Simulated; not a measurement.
# Ba2Sb2Li2, PBE: a self-consistent calculation at fixed positions

Program: an electronic-structure code (development build), plane waves with its own PAW datasets. The cell matches entry 2200086 of the Crystallography Open Database, at 0.973 times its volume per atom.

## Input

Lengths are in Å, energies in eV and positions fractional. Keys for the starting density, mixing and convergence are left out.

```yaml
crystal:
  lattice:
    - [4.852853, 0.0, 0.0]
    - [-2.426426, 4.202698, 0.0]
    - [0.0, 0.0, 8.930549]
  atoms:
    - { symbol: Ba, position: [0.0, 0.0, 0.0] }
    - { symbol: Ba, position: [0.0, 0.0, 0.5] }
    - { symbol: Sb, position: [0.6667, 0.3333, 0.25] }
    - { symbol: Sb, position: [0.3334, 0.6667, 0.75] }
    - { symbol: Li, position: [0.3333, 0.6667, 0.25] }
    - { symbol: Li, position: [0.6666, 0.3333, 0.75] }
kpoints:
  mp_grid: { grid: [4, 4, 2], shift: [0.0, 0.0, 0.0] }
magnetization:
  spin_polarized: false
scf:
  occupations: { method: gaussian, width: 0.02 }
  lower_state_search: "off"
hamiltonian:
  pseudopotentials: { kind: paw }
  xc: pbe
basis:
  ecutwfc: 420
```

## Result

- Free energy: -25283.1377 eV per cell, -4213.8563 eV per atom (its zero depends on the PAW datasets)
- Energy extrapolated to zero smearing: -25283.1377 eV per cell
- Valence electrons: 56
- k-points at the start of the run: 14
- Spin: not polarised

Electrons near each atom are the smooth valence density's integral over a sphere (radii in Å: Ba 1.40, Sb 1.40, Li 1.40). The spheres may overlap, only waves up to 11 Å⁻¹ are summed, and the values aren't ionic charges.

| Atom | Electrons |
|---|---|
| Ba 1 | 7.37 |
| Ba 2 | 7.37 |
| Sb 3 | 13.22 |
| Sb 4 | 13.22 |
| Li 5 | 2.69 |
| Li 6 | 2.69 |

Long-wave Fourier components of the smooth valence density, as its integral over the cell times exp(-iG·r), in electrons:

| h k l | d, Å | Re | Im |
|---|---|---|---|
| 0 0 2 | 4.465 | -16.3 | 0.00 |
| 0 1 0 | 4.203 | -2.55 | 0.00 |
| 1 0 0 | 4.203 | -2.56 | 0.00 |
| 1 -1 0 | 4.203 | -2.56 | 0.00 |
| 0 1 1 | 3.803 | -14.9 | 0.00 |
| 0 1 -1 | 3.803 | 14.9 | 0.00 |
| 1 0 1 | 3.803 | 14.9 | -0.01 |
| 1 0 -1 | 3.803 | -14.9 | 0.01 |
| 1 -1 1 | 3.803 | -14.9 | 0.01 |
| 1 -1 -1 | 3.803 | 14.9 | -0.01 |
| 0 1 2 | 3.060 | 18.0 | 0.00 |
| 0 1 -2 | 3.060 | 18.0 | 0.00 |
| 1 0 2 | 3.060 | 18.0 | 0.00 |
| 1 0 -2 | 3.060 | 18.0 | 0.00 |

This state isn't known to be the ground state.
